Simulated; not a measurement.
# Mn2Cr4S8, a composed functional: a self-consistent calculation at fixed positions

Program: an electronic-structure code (development build), plane waves with its own PAW datasets. The cell is a known structure type with other elements put in, at an estimated volume. It was generated, and needn't be a real material.

## Input

Lengths are in Å, energies in eV and positions fractional. Keys for the starting density, mixing and convergence are left out.

```yaml
crystal:
  lattice:
    - [0.0, 5.04755138, 5.04755138]
    - [5.04755138, 0.0, 5.04755138]
    - [5.04755138, 5.04755138, 0.0]
  atoms:
    - { symbol: Mn, position: [0.125, 0.125, 0.125] }
    - { symbol: Mn, position: [0.875, 0.875, 0.875] }
    - { symbol: Cr, position: [0.5, 0.5, 0.5] }
    - { symbol: Cr, position: [0.0, 0.5, 0.5] }
    - { symbol: Cr, position: [0.5, 0.5, 0.0] }
    - { symbol: Cr, position: [0.5, 0.0, 0.5] }
    - { symbol: S, position: [0.2642, 0.2642, 0.2642] }
    - { symbol: S, position: [0.2926, 0.7358, 0.7358] }
    - { symbol: S, position: [0.2642, 0.2642, 0.7074] }
    - { symbol: S, position: [0.7358, 0.2926, 0.7358] }
    - { symbol: S, position: [0.7074, 0.2642, 0.2642] }
    - { symbol: S, position: [0.7358, 0.7358, 0.7358] }
    - { symbol: S, position: [0.2642, 0.7074, 0.2642] }
    - { symbol: S, position: [0.7358, 0.7358, 0.2926] }
kpoints:
  mp_grid: { grid: [3, 3, 3], shift: [0.0, 0.0, 0.0] }
magnetization:
  spin_polarized: false
scf:
  occupations: { method: methfessel_paxton, width: 0.0126 }
  lower_state_search: "off"
hamiltonian:
  pseudopotentials: { kind: paw }
  xc: { exchange: r2scan, correlation: pbesol }
basis:
  ecutwfc: 500
```

## Result

- Free energy: -28631.5780 eV per cell, -2045.1127 eV per atom (its zero depends on the PAW datasets)
- Energy extrapolated to zero smearing: -28631.5777 eV per cell
- Valence electrons: 134
- k-points at the start of the run: 4
- Spin: not polarised

Electrons near each atom are the smooth valence density's integral over a sphere (radii in Å: Mn 1.40, Cr 1.40, S 1.32). The spheres may overlap, only waves up to 11 Å⁻¹ are summed, and the values aren't ionic charges.

| Atom | Electrons |
|---|---|
| Mn 1 | 14.15 |
| Mn 2 | 14.15 |
| Cr 3 | 13.46 |
| Cr 4 | 13.46 |
| Cr 5 | 13.46 |
| Cr 6 | 13.46 |
| S 7 | 5.49 |
| S 8 | 5.49 |
| S 9 | 5.49 |
| S 10 | 5.49 |
| S 11 | 5.49 |
| S 12 | 5.49 |
| S 13 | 5.49 |
| S 14 | 5.49 |

Long-wave Fourier components of the smooth valence density, as its integral over the cell times exp(-iG·r), in electrons:

| h k l | d, Å | Re | Im |
|---|---|---|---|
| 0 1 0 | 5.828 | -11.0 | 0.00 |
| 1 0 0 | 5.828 | -11.0 | 0.00 |
| 0 0 1 | 5.828 | -11.0 | 0.00 |
| 1 1 1 | 5.828 | 11.0 | 0.00 |
| 1 -1 0 | 3.569 | 23.4 | 0.00 |
| 1 2 1 | 3.569 | -23.4 | 0.00 |
| 2 1 1 | 3.569 | -23.4 | 0.00 |
| 0 1 -1 | 3.569 | 23.4 | 0.00 |
| 1 0 -1 | 3.569 | 23.4 | 0.00 |
| 1 1 2 | 3.569 | -23.4 | 0.00 |
| 0 2 1 | 3.044 | -32.7 | 0.00 |
| 1 -1 1 | 3.044 | 32.7 | 0.00 |
| 1 -1 -1 | 3.044 | 32.7 | 0.00 |
| 2 0 1 | 3.044 | -32.7 | 0.00 |

This state isn't known to be the ground state.
